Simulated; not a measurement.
# Tl2, r2SCAN: a self-consistent calculation at fixed positions

Program: an electronic-structure code (development build), plane waves with its own PAW datasets. The cell is a known structure type with other elements put in, at an estimated volume. It was generated, and needn't be a real material.

## Input

Lengths are in Å, energies in eV and positions fractional. Keys for the starting density, mixing and convergence are left out.

```yaml
crystal:
  lattice:
    - [2.205422, 3.8199, 0.0]
    - [-2.205422, 3.8199, 0.0]
    - [0.0, 0.0, 5.055532]
  atoms:
    - { symbol: Tl, position: [0.33333, 0.33334, 0.25] }
    - { symbol: Tl, position: [0.66666, 0.66667, 0.75] }
kpoints:
  mp_grid: { grid: [5, 5, 4], shift: [0.0, 0.0, 0.5] }
magnetization:
  spin_polarized: false
scf:
  occupations: { method: gaussian, width: 0.0259 }
  lower_state_search: "off"
hamiltonian:
  pseudopotentials: { kind: paw }
  xc: r2scan
basis:
  ecutwfc: 500
```

## Result

- Free energy: -22916.6185 eV per cell, -11458.3093 eV per atom (its zero depends on the PAW datasets)
- Energy extrapolated to zero smearing: -22916.6169 eV per cell
- Valence electrons: 26
- k-points at the start of the run: 10
- Spin: not polarised

Electrons near each atom are the smooth valence density's integral over a sphere (radii in Å: Tl 1.40). The spheres may overlap, only waves up to 11 Å⁻¹ are summed, and the values aren't ionic charges.

| Atom | Electrons |
|---|---|
| Tl 1 | 11.16 |
| Tl 2 | 11.16 |

Long-wave Fourier components of the smooth valence density, as its integral over the cell times exp(-iG·r), in electrons:

| h k l | d, Å | Re | Im |
|---|---|---|---|
| 0 1 0 | 3.820 | -8.59 | 0.00 |
| 1 0 0 | 3.820 | -8.59 | 0.00 |
| 1 1 0 | 3.820 | -8.59 | 0.00 |
| 0 1 1 | 3.048 | -12.1 | 0.00 |
| 0 1 -1 | 3.048 | 12.1 | 0.00 |
| 1 0 1 | 3.048 | -12.1 | 0.00 |
| 1 0 -1 | 3.048 | 12.1 | 0.00 |
| 1 1 1 | 3.048 | 12.1 | 0.00 |
| 1 1 -1 | 3.048 | -12.1 | 0.00 |
| 0 0 2 | 2.528 | -11.2 | 0.00 |
| 1 -1 0 | 2.205 | 9.20 | 0.00 |
| 1 2 0 | 2.205 | 9.20 | 0.00 |
| 2 1 0 | 2.205 | 9.20 | 0.00 |
| 0 1 2 | 2.108 | 4.23 | 0.00 |

This state isn't known to be the ground state.
